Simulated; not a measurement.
# Tl6Eu2Tm2, PBE: a self-consistent calculation at fixed positions

Program: an electronic-structure code (development build), plane waves with its own PAW datasets. The cell is a known structure type with other elements put in, at an estimated volume. It was generated, and needn't be a real material.

## Input

Lengths are in Å, energies in eV and positions fractional. Keys for the starting density, mixing and convergence are left out.

```yaml
crystal:
  lattice:
    - [3.63865462, 6.30233373, 0.0]
    - [-3.63865462, 6.30233373, 0.0]
    - [0.0, 0.0, 6.47612474]
  atoms:
    - { symbol: Tl, position: [0.16078, 0.16078, 0.25], spin: 0.0 }
    - { symbol: Tl, position: [0.83922, 0.32156, 0.75], spin: 0.0 }
    - { symbol: Tl, position: [0.67844, 0.16078, 0.25], spin: 0.0 }
    - { symbol: Tl, position: [0.83922, 0.83922, 0.75], spin: 0.0 }
    - { symbol: Tl, position: [0.16078, 0.67844, 0.25], spin: 0.0 }
    - { symbol: Tl, position: [0.32156, 0.83922, 0.75], spin: 0.0 }
    - { symbol: Eu, position: [0.66667, 0.66666, 0.25], spin: 7.0 }
    - { symbol: Eu, position: [0.33333, 0.33334, 0.75], spin: 7.0 }
    - { symbol: Tm, position: [0.0, 0.0, 0.0], spin: 2.0 }
    - { symbol: Tm, position: [0.0, 0.0, 0.5], spin: 2.0 }
kpoints:
  mp_grid: { grid: [3, 3, 3], shift: [0.0, 0.0, 0.0] }
magnetization:
  spin_polarized: true
scf:
  occupations: { method: cold, width: 0.0395 }
hamiltonian:
  pseudopotentials: { kind: paw }
  xc: pbe
basis:
  ecutwfc: 420
```

## Result

- Free energy: -112014.6725 eV per cell, -11201.4672 eV per atom (its zero depends on the PAW datasets)
- Energy extrapolated to zero smearing: -112014.6747 eV per cell
- Valence electrons: 158
- k-points at the start of the run: 14 (the crystal's symmetry wasn't imposed)
- Spin: collinear
- Total spin moment of the cell: about 16.3 μB

Electrons near each atom are the smooth valence density's integral over a sphere (radii in Å: Tl 1.40, Eu 1.40, Tm 1.40). The spheres may overlap, only waves up to 11 Å⁻¹ are summed, and the values aren't ionic charges. The spin moments are the program's own, from other spheres that don't overlap.

| Atom | Electrons | Spin moment, μB |
|---|---|---|
| Tl 1 | 11.51 | -0.01 |
| Tl 2 | 11.51 | -0.01 |
| Tl 3 | 11.51 | -0.01 |
| Tl 4 | 11.51 | -0.01 |
| Tl 5 | 11.51 | -0.01 |
| Tl 6 | 11.51 | -0.01 |
| Eu 7 | 14.67 | 6.92 |
| Eu 8 | 14.67 | 6.92 |
| Tm 9 | 21.63 | 1.16 |
| Tm 10 | 21.63 | 1.16 |

Long-wave Fourier components of the smooth valence density, as its integral over the cell times exp(-iG·r), in electrons:

| h k l | d, Å | Re | Im |
|---|---|---|---|
| 0 1 0 | 6.302 | 40.9 | 0.00 |
| 1 0 0 | 6.302 | 40.9 | 0.00 |
| 1 1 0 | 6.302 | 40.9 | 0.00 |
| 0 1 1 | 4.517 | 6.77 | 0.00 |
| 0 1 -1 | 4.517 | -6.77 | 0.00 |
| 1 0 1 | 4.517 | 6.77 | 0.00 |
| 1 0 -1 | 4.517 | -6.77 | 0.00 |
| 1 1 1 | 4.517 | -6.77 | 0.00 |
| 1 1 -1 | 4.517 | 6.77 | 0.00 |
| 1 -1 0 | 3.639 | 41.0 | 0.00 |
| 1 2 0 | 3.639 | 41.0 | 0.00 |
| 2 1 0 | 3.639 | 41.0 | 0.00 |
| 0 0 2 | 3.238 | -32.5 | 0.00 |
| 0 2 0 | 3.151 | 0.76 | 0.00 |

This state isn't known to be the ground state. An open f shell has many self-consistent states, and a run often ends in a higher one.
